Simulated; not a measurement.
# S8Ga4Ag4, r2SCAN: a self-consistent calculation at fixed positions

Program: an electronic-structure code (development build), plane waves with its own PAW datasets. The cell is a slab in vacuum. It was generated, and needn't be a real material.

## Input

Lengths are in Å, energies in eV and positions fractional. Keys for the starting density, mixing and convergence are left out.

```yaml
crystal:
  lattice:
    - [5.565156, 0.0, 0.0]
    - [2.476506, 5.525188, 0.0]
    - [0.0, 0.0, 22.057352]
  atoms:
    - { symbol: S, position: [0.472588, 0.215817, 0.184461] }
    - { symbol: S, position: [0.256584, 0.731146, 0.417388] }
    - { symbol: S, position: [0.934327, 0.549113, 0.117414] }
    - { symbol: S, position: [0.681909, 0.080386, 0.344953] }
    - { symbol: Ga, position: [0.254556, 0.24266, 0.087884] }
    - { symbol: Ga, position: [0.012742, 0.716087, 0.335972] }
    - { symbol: Ga, position: [0.54343, 0.611287, 0.051476] }
    - { symbol: Ga, position: [0.246441, 0.142168, 0.27434] }
    - { symbol: S, position: [0.208433, 0.901911, 0.070307] }
    - { symbol: S, position: [0.913302, 0.445324, 0.307537] }
    - { symbol: S, position: [0.499339, 0.272095, 0.018149] }
    - { symbol: S, position: [0.24674, 0.793456, 0.253702] }
    - { symbol: Ag, position: [0.672678, 0.511112, 0.211523] }
    - { symbol: Ag, position: [0.415585, 0.02249, 0.420742] }
    - { symbol: Ag, position: [0.902534, 0.861955, 0.157602] }
    - { symbol: Ag, position: [0.693536, 0.42251, 0.394394] }
kpoints:
  mp_grid: { grid: [4, 3, 1], shift: [0.0, 0.0, 0.0] }
magnetization:
  spin_polarized: false
scf:
  occupations: { method: fermi_dirac, width: 0.1482 }
  lower_state_search: "off"
hamiltonian:
  pseudopotentials: { kind: paw }
  xc: r2scan
basis:
  ecutwfc: 500
```

## Result

- Free energy: -52826.1421 eV per cell, -3301.6339 eV per atom (its zero depends on the PAW datasets)
- Energy extrapolated to zero smearing: -52826.1348 eV per cell
- Valence electrons: 176
- k-points at the start of the run: 7
- Spin: not polarised

Electrons near each atom are the smooth valence density's integral over a sphere (radii in Å: S 1.32, Ga 1.40, Ag 1.40). The spheres may overlap, only waves up to 11 Å⁻¹ are summed, and the values aren't ionic charges.

| Atom | Electrons |
|---|---|
| S 1 | 5.37 |
| S 2 | 5.47 |
| S 3 | 5.92 |
| S 4 | 5.52 |
| Ga 5 | 12.72 |
| Ga 6 | 12.61 |
| Ga 7 | 12.26 |
| Ga 8 | 12.25 |
| S 9 | 5.61 |
| S 10 | 5.85 |
| S 11 | 5.42 |
| S 12 | 5.49 |
| Ag 13 | 18.13 |
| Ag 14 | 18.15 |
| Ag 15 | 18.38 |
| Ag 16 | 18.23 |

Long-wave Fourier components of the smooth valence density, as its integral over the cell times exp(-iG·r), in electrons:

| h k l | d, Å | Re | Im |
|---|---|---|---|
| 0 0 1 | 22.057 | 5.32 | -121 |
| 0 0 2 | 11.029 | -14.7 | 2.67 |
| 0 0 3 | 7.353 | 7.99 | -43.1 |
| 0 1 0 | 5.525 | -7.25 | 2.27 |
| 0 0 4 | 5.514 | -26.2 | 5.80 |
| 0 1 1 | 5.360 | -4.92 | 8.70 |
| 0 1 -1 | 5.360 | -12.7 | -3.19 |
| 1 0 0 | 5.078 | -15.4 | 4.50 |
| 1 0 1 | 4.949 | 11.8 | -3.05 |
| 1 0 -1 | 4.949 | -4.26 | -2.34 |
| 0 1 2 | 4.940 | 10.8 | -1.33 |
| 0 1 -2 | 4.940 | -2.34 | -8.33 |
| 1 1 0 | 4.858 | -5.16 | -15.1 |
| 1 1 1 | 4.744 | -7.64 | 11.6 |

This state isn't known to be the ground state.
